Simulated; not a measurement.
# Se4Co4, r2SCAN: a self-consistent calculation at fixed positions

Program: an electronic-structure code (development build), plane waves with its own PAW datasets. The cell is strained, with displaced atoms. It was generated, and needn't be a real material.

## Input

Lengths are in Å, energies in eV and positions fractional. Keys for the starting density, mixing and convergence are left out.

```yaml
crystal:
  lattice:
    - [5.39808, 3.165039, -0.033448]
    - [-1.801021, 3.167915, -0.059055]
    - [1.816922, 3.079142, 5.13564]
  atoms:
    - { symbol: Se, position: [0.039341, 0.370969, 0.256529] }
    - { symbol: Se, position: [0.538052, 0.864664, 0.254195] }
    - { symbol: Se, position: [0.463344, 0.129848, 0.754225] }
    - { symbol: Se, position: [0.950536, 0.617697, 0.756895] }
    - { symbol: Co, position: [0.990668, 0.000372, 0.000696] }
    - { symbol: Co, position: [0.496981, 0.500069, 0.002412] }
    - { symbol: Co, position: [0.244032, 0.249205, 0.510181] }
    - { symbol: Co, position: [0.748712, 0.737292, 0.499803] }
kpoints:
  mp_grid: { grid: [4, 5, 4], shift: [0.5, 0.0, 0.0] }
magnetization:
  spin_polarized: false
scf:
  occupations: { method: fermi_dirac, width: 0.0792 }
  lower_state_search: "off"
hamiltonian:
  pseudopotentials: { kind: paw }
  xc: r2scan
basis:
  ecutwfc: 500
```

## Result

- Free energy: -42439.2507 eV per cell, -5304.9063 eV per atom (its zero depends on the PAW datasets)
- Energy extrapolated to zero smearing: -42439.1781 eV per cell
- Valence electrons: 132
- k-points at the start of the run: 40
- Spin: not polarised

Electrons near each atom are the smooth valence density's integral over a sphere (radii in Å: Se 1.40, Co 1.39). The spheres may overlap, only waves up to 11 Å⁻¹ are summed, and the values aren't ionic charges.

| Atom | Electrons |
|---|---|
| Se 1 | 15.27 |
| Se 2 | 15.28 |
| Se 3 | 15.27 |
| Se 4 | 15.29 |
| Co 5 | 16.89 |
| Co 6 | 16.94 |
| Co 7 | 16.90 |
| Co 8 | 16.95 |

Long-wave Fourier components of the smooth valence density, as the integral over the cell of the density times exp(-iG·r), in electrons:

| h k l | d, Å | Re | Im |
|---|---|---|---|
| 1 0 0 | 5.380 | 0.10 | 1.59 |
| 1 0 1 | 5.331 | -0.64 | 0.64 |
| 0 0 1 | 5.180 | 0.06 | 0.65 |
| 0 1 0 | 3.472 | -2.00 | -0.40 |
| 0 1 1 | 3.402 | 2.81 | 0.09 |
| 1 1 1 | 3.166 | 28.4 | 1.51 |
| 1 -1 0 | 3.130 | 29.8 | 0.81 |
| 2 0 1 | 3.128 | 29.6 | 2.23 |
| 1 0 -1 | 3.037 | -0.29 | 0.64 |
| 1 0 2 | 3.010 | -1.07 | 0.72 |
| 1 1 0 | 2.742 | -34.8 | -2.10 |
| 1 -1 1 | 2.706 | 35.3 | 0.30 |
| 2 0 0 | 2.690 | 35.0 | 1.69 |
| 2 0 2 | 2.666 | -34.9 | 3.25 |

This state isn't known to be the ground state. Spin polarisation was switched off, and a magnetic state may lie much lower.
